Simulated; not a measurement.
# K2AlI5, PBE: a self-consistent calculation at fixed positions

Program: an electronic-structure code (development build), plane waves with its own PAW datasets. The cell is a known structure type with other elements put in, then strained and with its atoms displaced. It was generated, and needn't be a real material.

## Input

Lengths are in Å, energies in eV and positions fractional. Keys for the starting density, mixing and convergence are left out.

```yaml
crystal:
  lattice:
    - [7.749021, 0.179139, 0.176127]
    - [0.179139, 7.557248, 0.013376]
    - [0.109219, 0.008294, 4.867331]
  atoms:
    - { symbol: K, position: [0.963577, 0.51866, 0.466902] }
    - { symbol: K, position: [0.538102, 0.022176, 0.478984] }
    - { symbol: Al, position: [0.998539, 0.980433, 0.021298] }
    - { symbol: I, position: [0.994775, 0.989641, 0.487218] }
    - { symbol: I, position: [0.192494, 0.240712, 0.96706] }
    - { symbol: I, position: [0.774966, 0.208015, 0.984182] }
    - { symbol: I, position: [0.794327, 0.76222, 0.0335] }
    - { symbol: I, position: [0.209321, 0.806321, 0.024145] }
kpoints:
  mp_grid: { grid: [3, 3, 4], shift: [0.0, 0.5, 0.0] }
magnetization:
  spin_polarized: false
scf:
  occupations: { method: fermi_dirac }
  lower_state_search: "off"
hamiltonian:
  pseudopotentials: { kind: paw }
  xc: pbe
basis:
  ecutwfc: 420
```

## Result

- Free energy: -41177.8393 eV per cell, -5147.2299 eV per atom (its zero depends on the PAW datasets)
- Energy extrapolated to zero smearing: -41177.8393 eV per cell
- Valence electrons: 106
- k-points at the start of the run: 19
- Spin: not polarised

Electrons near each atom are the smooth valence density's integral over a sphere (radii in Å: K 1.40, Al 1.40, I 1.40). The spheres may overlap, only waves up to 11 Å⁻¹ are summed, and the values aren't ionic charges.

| Atom | Electrons |
|---|---|
| K 1 | 7.84 |
| K 2 | 7.82 |
| Al 3 | 3.83 |
| I 4 | 15.49 |
| I 5 | 15.25 |
| I 6 | 15.31 |
| I 7 | 15.35 |
| I 8 | 15.51 |

Long-wave Fourier components of the smooth valence density, as its integral over the cell times exp(-iG·r), in electrons:

| h k l | d, Å | Re | Im |
|---|---|---|---|
| 1 0 0 | 7.737 | 34.1 | 4.91 |
| 0 1 0 | 7.551 | 29.2 | 0.60 |
| 1 1 0 | 5.535 | 4.10 | 2.83 |
| 1 -1 0 | 5.282 | 4.93 | -3.27 |
| 0 0 1 | 4.864 | 28.5 | -4.40 |
| 1 0 1 | 4.204 | 4.05 | -4.49 |
| 0 1 1 | 4.092 | 6.15 | -2.10 |
| 0 1 -1 | 4.085 | -10.5 | 0.13 |
| 1 0 -1 | 4.037 | -0.95 | -0.88 |
| 2 0 0 | 3.868 | -17.8 | -3.13 |
| 0 2 0 | 3.776 | -19.0 | 0.98 |
| 1 1 1 | 3.716 | 4.09 | -2.83 |
| 1 -1 1 | 3.631 | -0.78 | 1.92 |
| 1 1 -1 | 3.594 | 0.32 | -3.41 |

This state isn't known to be the ground state.
